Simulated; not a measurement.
# B8Ti4, PBE: a self-consistent calculation at fixed positions

Program: an electronic-structure code (development build), plane waves with its own PAW datasets. The cell is a known structure type with other elements put in, then strained and with its atoms displaced. It was generated, and needn't be a real material.

## Input

Lengths are in Å, energies in eV and positions fractional. Keys for the starting density, mixing and convergence are left out.

```yaml
crystal:
  lattice:
    - [2.1831, 3.758961, -0.010717]
    - [-2.134067, 3.730651, -0.046677]
    - [0.059062, -0.054425, 6.914793]
  atoms:
    - { symbol: B, position: [0.963396, 0.026132, 0.99895] }
    - { symbol: B, position: [0.001742, 0.002866, 0.504688] }
    - { symbol: B, position: [0.829888, 0.831024, 0.250968] }
    - { symbol: B, position: [0.159837, 0.651054, 0.748445] }
    - { symbol: B, position: [0.348437, 0.823442, 0.243392] }
    - { symbol: B, position: [0.178041, 0.160549, 0.738588] }
    - { symbol: B, position: [0.808301, 0.370742, 0.242998] }
    - { symbol: B, position: [0.673436, 0.148471, 0.743501] }
    - { symbol: Ti, position: [0.324786, 0.341076, 0.056013] }
    - { symbol: Ti, position: [0.678405, 0.679335, 0.570664] }
    - { symbol: Ti, position: [0.368239, 0.304961, 0.443168] }
    - { symbol: Ti, position: [0.668585, 0.668913, 0.934839] }
kpoints:
  mp_grid: { grid: [5, 5, 3], shift: [0.5, 0.0, 0.5] }
magnetization:
  spin_polarized: false
scf:
  occupations: { method: fermi_dirac, width: 0.0538 }
  lower_state_search: "off"
hamiltonian:
  pseudopotentials: { kind: paw }
  xc: pbe
basis:
  ecutwfc: 420
```

## Result

- Free energy: -11246.9837 eV per cell, -937.2486 eV per atom (its zero depends on the PAW datasets)
- Energy extrapolated to zero smearing: -11246.9666 eV per cell
- Valence electrons: 72
- k-points at the start of the run: 38
- Spin: not polarised

Electrons near each atom are the smooth valence density's integral over a sphere (radii in Å: B 1.15, Ti 1.40). The spheres may overlap, only waves up to 11 Å⁻¹ are summed, and the values aren't ionic charges.

| Atom | Electrons |
|---|---|
| B 1 | 2.75 |
| B 2 | 2.77 |
| B 3 | 2.79 |
| B 4 | 2.82 |
| B 5 | 2.77 |
| B 6 | 2.84 |
| B 7 | 2.81 |
| B 8 | 2.87 |
| Ti 9 | 11.40 |
| Ti 10 | 11.51 |
| Ti 11 | 11.43 |
| Ti 12 | 11.47 |

Long-wave Fourier components of the smooth valence density, as its integral over the cell times exp(-iG·r), in electrons:

| h k l | d, Å | Re | Im |
|---|---|---|---|
| 0 0 1 | 6.913 | 0.06 | 1.53 |
| 1 0 0 | 3.761 | -12.9 | 1.93 |
| 1 1 0 | 3.744 | -13.6 | 1.17 |
| 0 1 0 | 3.718 | -10.5 | 0.01 |
| 0 0 2 | 3.457 | 16.6 | -1.08 |
| 1 1 -1 | 3.314 | -6.70 | 0.48 |
| 1 0 1 | 3.314 | -6.29 | -0.30 |
| 0 1 -1 | 3.306 | 5.67 | 0.60 |
| 1 0 -1 | 3.294 | 8.56 | -1.41 |
| 1 1 1 | 3.271 | 7.62 | -1.98 |
| 0 1 1 | 3.244 | -9.89 | 0.47 |
| 0 1 -2 | 2.561 | -7.56 | -2.17 |
| 1 1 -2 | 2.560 | -7.88 | 0.87 |
| 1 0 2 | 2.554 | -8.38 | -1.51 |

This state isn't known to be the ground state.
